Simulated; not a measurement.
# Ga2O6La2, LDA: a self-consistent calculation at fixed positions

Program: an electronic-structure code (development build), plane waves with its own PAW datasets. The cell is a slab in vacuum. It was generated, and needn't be a real material.

## Input

Lengths are in Å, energies in eV and positions fractional. Keys for the starting density, mixing and convergence are left out.

```yaml
crystal:
  lattice:
    - [5.727698, 0.0, 0.0]
    - [-0.30703, 7.963963, 0.0]
    - [0.0, 0.0, 20.67312658]
  atoms:
    - { symbol: Ga, position: [0.859851, 0.865592, 0.4685195] }
    - { symbol: Ga, position: [0.87166, 0.379753, 0.47412967] }
    - { symbol: O, position: [0.071765, 0.397021, 0.54691773] }
    - { symbol: O, position: [0.633608, 0.848132, 0.54518959] }
    - { symbol: O, position: [0.876761, 0.611466, 0.45308227] }
    - { symbol: O, position: [0.139013, 0.825049, 0.52956759] }
    - { symbol: O, position: [0.576455, 0.4036, 0.53805101] }
    - { symbol: O, position: [0.875325, 0.120271, 0.47832862] }
    - { symbol: La, position: [0.357726, 0.113884, 0.46888546] }
    - { symbol: La, position: [0.360773, 0.594054, 0.47183944] }
kpoints:
  mp_grid: { grid: [3, 3, 1], shift: [0.5, 0.5, 0.0] }
magnetization:
  spin_polarized: false
scf:
  occupations: { method: fermi_dirac }
hamiltonian:
  pseudopotentials: { kind: paw }
  xc: lda
basis:
  ecutwfc: 420
efield:
  axis: 3
  dipole_correction: true
```

## Result

- Free energy: -22891.4975 eV per cell, -2289.1498 eV per atom (its zero depends on the PAW datasets)
- Energy extrapolated to zero smearing: -22891.4047 eV per cell
- Valence electrons: 84
- k-points at the start of the run: 5
- Spin: not polarised

Electrons near each atom are the smooth valence density's integral over a sphere (radii in Å: Ga 1.40, O 0.95, La 1.40). The spheres may overlap, only waves up to 11 Å⁻¹ are summed, and the values aren't ionic charges.

| Atom | Electrons |
|---|---|
| Ga 1 | 12.18 |
| Ga 2 | 12.53 |
| O 3 | 5.39 |
| O 4 | 5.32 |
| O 5 | 5.55 |
| O 6 | 5.39 |
| O 7 | 5.39 |
| O 8 | 5.48 |
| La 9 | 7.98 |
| La 10 | 8.11 |

Long-wave Fourier components of the smooth valence density, as its integral over the cell times exp(-iG·r), in electrons:

| h k l | d, Å | Re | Im |
|---|---|---|---|
| 0 0 1 | 20.673 | -81.0 | -4.81 |
| 0 0 2 | 10.337 | 72.8 | 8.98 |
| 0 1 0 | 7.964 | -5.27 | 2.88 |
| 0 1 1 | 7.432 | 5.24 | -3.12 |
| 0 1 -1 | 7.432 | 4.67 | -2.21 |
| 0 0 3 | 6.891 | -60.5 | -12.1 |
| 0 1 2 | 6.309 | -4.49 | 2.94 |
| 0 1 -2 | 6.309 | -3.58 | 1.16 |
| 1 0 0 | 5.723 | 13.5 | 13.2 |
| 1 0 1 | 5.516 | -10.8 | -15.6 |
| 1 0 -1 | 5.516 | -15.5 | -10.0 |
| 0 1 3 | 5.211 | 3.13 | -2.40 |
| 0 1 -3 | 5.211 | 2.23 | 0.13 |
| 0 0 4 | 5.168 | 46.0 | 14.2 |

This state isn't known to be the ground state.
